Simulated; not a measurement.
# Zn8Sb8, PBE: a self-consistent calculation at fixed positions

Program: an electronic-structure code (development build), plane waves with its own PAW datasets. The cell is disordered. It was generated, and needn't be a real material.

## Input

Lengths are in Å, energies in eV and positions fractional. Keys for the starting density, mixing and convergence are left out.

```yaml
crystal:
  lattice:
    - [7.081623, -2.333062, 1.178599]
    - [1.527283, 7.400671, -0.215053]
    - [-0.33028, -0.40733, 7.156968]
  atoms:
    - { symbol: Zn, position: [0.218748, 0.645711, 0.445982] }
    - { symbol: Zn, position: [0.276783, 0.879765, 0.771776] }
    - { symbol: Zn, position: [0.210275, 0.338476, 0.646922] }
    - { symbol: Zn, position: [0.475355, 0.34031, 0.892391] }
    - { symbol: Zn, position: [0.00223, 0.003235, 0.609196] }
    - { symbol: Zn, position: [0.894292, 0.739642, 0.872144] }
    - { symbol: Zn, position: [0.540317, 0.699234, 0.195729] }
    - { symbol: Zn, position: [0.537841, 0.636608, 0.663354] }
    - { symbol: Sb, position: [0.649392, 0.007292, 0.830649] }
    - { symbol: Sb, position: [0.985107, 0.159853, 0.254692] }
    - { symbol: Sb, position: [0.863445, 0.449519, 0.557608] }
    - { symbol: Sb, position: [0.909262, 0.754252, 0.287976] }
    - { symbol: Sb, position: [0.849618, 0.364559, 0.968705] }
    - { symbol: Sb, position: [0.206579, 0.587936, 0.024939] }
    - { symbol: Sb, position: [0.527604, 0.348938, 0.353004] }
    - { symbol: Sb, position: [0.34651, 0.0083, 0.16042] }
kpoints:
  mp_grid: { grid: [3, 3, 3], shift: [0.5, 0.5, 0.0] }
magnetization:
  spin_polarized: false
scf:
  occupations: { method: fermi_dirac }
  lower_state_search: "off"
hamiltonian:
  pseudopotentials: { kind: paw }
  xc: pbe
basis:
  ecutwfc: 420
```

## Result

- Free energy: -78424.2189 eV per cell, -4901.5137 eV per atom (its zero depends on the PAW datasets)
- Energy extrapolated to zero smearing: -78424.0846 eV per cell
- Valence electrons: 216
- k-points at the start of the run: 14
- Spin: not polarised

Electrons near each atom are the smooth valence density's integral over a sphere (radii in Å: Zn 1.40, Sb 1.40). The spheres may overlap, only waves up to 11 Å⁻¹ are summed, and the values aren't ionic charges.

| Atom | Electrons |
|---|---|
| Zn 1 | 11.02 |
| Zn 2 | 11.01 |
| Zn 3 | 10.99 |
| Zn 4 | 11.00 |
| Zn 5 | 11.02 |
| Zn 6 | 11.03 |
| Zn 7 | 10.99 |
| Zn 8 | 11.00 |
| Sb 9 | 13.00 |
| Sb 10 | 12.98 |
| Sb 11 | 13.03 |
| Sb 12 | 13.02 |
| Sb 13 | 13.03 |
| Sb 14 | 13.02 |
| Sb 15 | 12.97 |
| Sb 16 | 12.97 |

Long-wave Fourier components of the smooth valence density, as its integral over the cell times exp(-iG·r), in electrons:

| h k l | d, Å | Re | Im |
|---|---|---|---|
| 0 1 0 | 7.484 | -17.4 | 10.1 |
| 1 0 0 | 7.442 | 6.53 | -3.54 |
| 0 0 1 | 7.093 | 5.88 | 5.77 |
| 1 -1 0 | 5.583 | -1.30 | -6.10 |
| 1 0 1 | 5.474 | -15.7 | 0.49 |
| 0 1 -1 | 5.364 | 7.90 | 1.76 |
| 1 1 0 | 5.016 | 12.7 | -1.88 |
| 0 1 1 | 4.956 | 10.0 | 2.20 |
| 1 0 -1 | 4.851 | -8.94 | 5.91 |
| 1 -1 1 | 4.745 | -24.9 | -5.88 |
| 1 1 1 | 4.151 | -17.2 | 0.66 |
| 1 -1 -1 | 4.099 | -14.5 | 1.68 |
| 1 1 -1 | 4.042 | -5.86 | 11.8 |
| 0 2 0 | 3.742 | -4.47 | 6.85 |

This state isn't known to be the ground state.
